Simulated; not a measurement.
# Ru3LuNi2, PBE: a self-consistent calculation at fixed positions

Program: an electronic-structure code (development build), plane waves with its own PAW datasets. The cell is a known structure type with other elements put in, at an estimated volume. It was generated, and needn't be a real material.

## Input

Lengths are in Å, energies in eV and positions fractional. Keys for the starting density, mixing and convergence are left out.

```yaml
crystal:
  lattice:
    - [2.806437, 4.860889, 0.0]
    - [-2.806437, 4.860889, 0.0]
    - [0.0, 0.0, 3.112415]
  atoms:
    - { symbol: Ru, position: [0.5, 0.5, 0.5] }
    - { symbol: Ru, position: [0.5, 0.0, 0.5] }
    - { symbol: Ru, position: [0.0, 0.5, 0.5] }
    - { symbol: Lu, position: [0.0, 0.0, 0.0] }
    - { symbol: Ni, position: [0.3333, 0.3334, 0.0] }
    - { symbol: Ni, position: [0.6666, 0.6667, 0.0] }
kpoints:
  mp_grid: { grid: [4, 4, 6], shift: [0.0, 0.0, 0.5] }
magnetization:
  spin_polarized: false
scf:
  occupations: { method: fermi_dirac }
  lower_state_search: "off"
hamiltonian:
  pseudopotentials: { kind: paw }
  xc: pbe
basis:
  ecutwfc: 420
```

## Result

- Free energy: -44044.2330 eV per cell, -7340.7055 eV per atom (its zero depends on the PAW datasets)
- Energy extrapolated to zero smearing: -44044.0791 eV per cell
- Valence electrons: 109
- k-points at the start of the run: 21
- Spin: not polarised

Electrons near each atom are the smooth valence density's integral over a sphere (radii in Å: Ru 1.40, Lu 1.40, Ni 1.38). The spheres may overlap, only waves up to 11 Å⁻¹ are summed, and the values aren't ionic charges.

| Atom | Electrons |
|---|---|
| Ru 1 | 15.63 |
| Ru 2 | 15.63 |
| Ru 3 | 15.63 |
| Lu 4 | 22.84 |
| Ni 5 | 19.02 |
| Ni 6 | 19.02 |

Long-wave Fourier components of the smooth valence density, as its integral over the cell times exp(-iG·r), in electrons:

| h k l | d, Å | Re | Im |
|---|---|---|---|
| 0 1 0 | 4.861 | -7.89 | 0.01 |
| 1 0 0 | 4.861 | -7.89 | -0.01 |
| 1 1 0 | 4.861 | -7.88 | 0.00 |
| 0 0 1 | 3.112 | 15.2 | 0.00 |
| 1 -1 0 | 2.806 | 33.6 | 0.02 |
| 1 2 0 | 2.806 | 33.6 | -0.01 |
| 2 1 0 | 2.806 | 33.6 | 0.01 |
| 0 1 1 | 2.621 | 11.5 | 0.00 |
| 0 1 -1 | 2.621 | 11.5 | 0.00 |
| 1 0 1 | 2.621 | 11.5 | 0.00 |
| 1 0 -1 | 2.621 | 11.5 | 0.00 |
| 1 1 1 | 2.621 | 11.5 | 0.00 |
| 1 1 -1 | 2.621 | 11.5 | 0.00 |
| 0 2 0 | 2.430 | 25.8 | 0.01 |

This state isn't known to be the ground state.
